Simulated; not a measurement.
# La2Fe2As2O2, PBE: a self-consistent calculation at fixed positions

Program: an electronic-structure code (development build), plane waves with its own PAW datasets. The cell is strained, with displaced atoms. It was generated, and needn't be a real material.

## Input

Lengths are in Å, energies in eV and positions fractional. Keys for the starting density, mixing and convergence are left out.

```yaml
crystal:
  lattice:
    - [4.025916, -0.011287, -0.011052]
    - [-0.011287, 4.043731, 0.024119]
    - [-0.02394, 0.052245, 8.755725]
  atoms:
    - { symbol: La, position: [0.262095, 0.240982, 0.134949] }
    - { symbol: La, position: [0.753636, 0.763795, 0.854383] }
    - { symbol: Fe, position: [0.741125, 0.246617, 0.50127] }
    - { symbol: Fe, position: [0.247928, 0.75246, 0.503662] }
    - { symbol: As, position: [0.25943, 0.244218, 0.649061] }
    - { symbol: As, position: [0.742739, 0.737714, 0.34939] }
    - { symbol: O, position: [0.768524, 0.251478, 0.998429] }
    - { symbol: O, position: [0.260074, 0.751717, 0.996061] }
kpoints:
  mp_grid: { grid: [5, 5, 2], shift: [0.5, 0.5, 0.0] }
magnetization:
  spin_polarized: false
scf:
  occupations: { method: fermi_dirac }
  lower_state_search: "off"
hamiltonian:
  pseudopotentials: { kind: paw }
  xc: pbe
basis:
  ecutwfc: 420
```

## Result

- Free energy: -32317.5899 eV per cell, -4039.6987 eV per atom (its zero depends on the PAW datasets)
- Energy extrapolated to zero smearing: -32317.5159 eV per cell
- Valence electrons: 96
- k-points at the start of the run: 26
- Spin: not polarised

Electrons near each atom are the smooth valence density's integral over a sphere (radii in Å: La 1.40, Fe 1.40, As 1.40, O 0.95). The spheres may overlap, only waves up to 11 Å⁻¹ are summed, and the values aren't ionic charges.

| Atom | Electrons |
|---|---|
| La 1 | 8.32 |
| La 2 | 8.31 |
| Fe 3 | 15.80 |
| Fe 4 | 15.78 |
| As 5 | 14.35 |
| As 6 | 14.28 |
| O 7 | 5.72 |
| O 8 | 5.72 |

Long-wave Fourier components of the smooth valence density, as its integral over the cell times exp(-iG·r), in electrons:

| h k l | d, Å | Re | Im |
|---|---|---|---|
| 0 0 1 | 8.755 | -23.5 | 1.00 |
| 0 0 2 | 4.378 | 27.7 | -0.71 |
| 0 1 0 | 4.043 | 0.89 | -0.04 |
| 1 0 0 | 4.026 | -1.86 | -0.02 |
| 0 1 1 | 3.688 | 9.97 | 1.01 |
| 1 0 -1 | 3.665 | -8.90 | -0.48 |
| 0 1 -1 | 3.654 | -9.39 | -1.37 |
| 1 0 1 | 3.650 | 11.5 | 0.10 |
| 0 1 2 | 2.988 | -26.2 | -1.70 |
| 1 0 -2 | 2.971 | 27.1 | -1.26 |
| 1 0 2 | 2.955 | -26.7 | -0.21 |
| 0 1 -2 | 2.953 | 26.8 | 0.27 |
| 0 0 3 | 2.918 | -1.44 | 1.10 |
| 1 -1 0 | 2.861 | -4.19 | -1.51 |

This state isn't known to be the ground state.
